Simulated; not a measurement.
# Cr2O6Pb2, PBE +U: a self-consistent calculation at fixed positions

Program: an electronic-structure code (development build), plane waves with its own PAW datasets. The cell is a known structure type with other elements put in, at an estimated volume. It was generated, and needn't be a real material.

## Input

Lengths are in Å, energies in eV and positions fractional. Keys for the starting density, mixing and convergence are left out.

```yaml
crystal:
  lattice:
    - [3.80074324, 0.0, 0.0]
    - [0.0, 3.80074324, 0.0]
    - [0.0, 0.0, 7.60148648]
  atoms:
    - { symbol: Cr, position: [0.0, 0.0, 0.0], spin: 2.0 }
    - { symbol: Cr, position: [0.0, 0.0, 0.5], spin: 2.0 }
    - { symbol: O, position: [0.5, 0.0, 0.0] }
    - { symbol: O, position: [0.5, 0.0, 0.5] }
    - { symbol: O, position: [0.0, 0.5, 0.0] }
    - { symbol: O, position: [0.0, 0.5, 0.5] }
    - { symbol: O, position: [0.0, 0.0, 0.25] }
    - { symbol: O, position: [0.0, 0.0, 0.75] }
    - { symbol: Pb, position: [0.5, 0.5, 0.25] }
    - { symbol: Pb, position: [0.5, 0.5, 0.75] }
kpoints:
  mp_grid: { grid: [5, 5, 3], shift: [0.5, 0.5, 0.0] }
magnetization:
  spin_polarized: true
scf:
  occupations: { method: fermi_dirac, width: 0.0115 }
hamiltonian:
  pseudopotentials: { kind: paw }
  xc: pbe
  hubbard:
    projectors: all-electron-ortho-atomic
    sites: [{ species: Cr, l: d, u_eff: 4.97 }]
basis:
  ecutwfc: 420
```

## Result

- Free energy: -33964.8896 eV per cell, -3396.4890 eV per atom (its zero depends on the PAW datasets)
- Energy extrapolated to zero smearing: -33964.8884 eV per cell
- Valence electrons: 92
- k-points at the start of the run: 12
- Spin: collinear
- Total spin moment of the cell: about 4.2 μB

Electrons near each atom are the smooth valence density's integral over a sphere (radii in Å: Cr 1.40, O 0.95, Pb 1.40). The spheres may overlap, only waves up to 11 Å⁻¹ are summed, and the values aren't ionic charges. The spin moments are the program's own, from other spheres that don't overlap.

| Atom | Electrons | Spin moment, μB |
|---|---|---|
| Cr 1 | 14.79 | 2.12 |
| Cr 2 | 14.79 | 2.12 |
| O 3 | 5.72 | -0.16 |
| O 4 | 5.72 | -0.16 |
| O 5 | 5.72 | -0.16 |
| O 6 | 5.72 | -0.16 |
| O 7 | 5.73 | -0.15 |
| O 8 | 5.73 | -0.15 |
| Pb 9 | 11.82 | -0.05 |
| Pb 10 | 11.82 | -0.05 |

Long-wave Fourier components of the smooth valence density, as its integral over the cell times exp(-iG·r), in electrons:

| h k l | d, Å | Re | Im |
|---|---|---|---|
| 0 0 2 | 3.801 | 12.9 | 0.00 |
| 0 1 0 | 3.801 | 12.9 | 0.00 |
| 1 0 0 | 3.801 | 12.9 | 0.00 |
| 0 1 2 | 2.688 | 22.0 | 0.00 |
| 0 1 -2 | 2.688 | 22.0 | 0.00 |
| 1 0 2 | 2.688 | 22.0 | 0.00 |
| 1 0 -2 | 2.688 | 22.0 | 0.00 |
| 1 1 0 | 2.688 | 22.0 | 0.00 |
| 1 -1 0 | 2.688 | 22.0 | 0.00 |
| 1 1 2 | 2.194 | -16.1 | 0.00 |
| 1 1 -2 | 2.194 | -16.1 | 0.00 |
| 1 -1 2 | 2.194 | -16.1 | 0.00 |
| 1 -1 -2 | 2.194 | -16.1 | 0.00 |
| 0 0 4 | 1.900 | 37.1 | 0.00 |

This state isn't known to be the ground state.
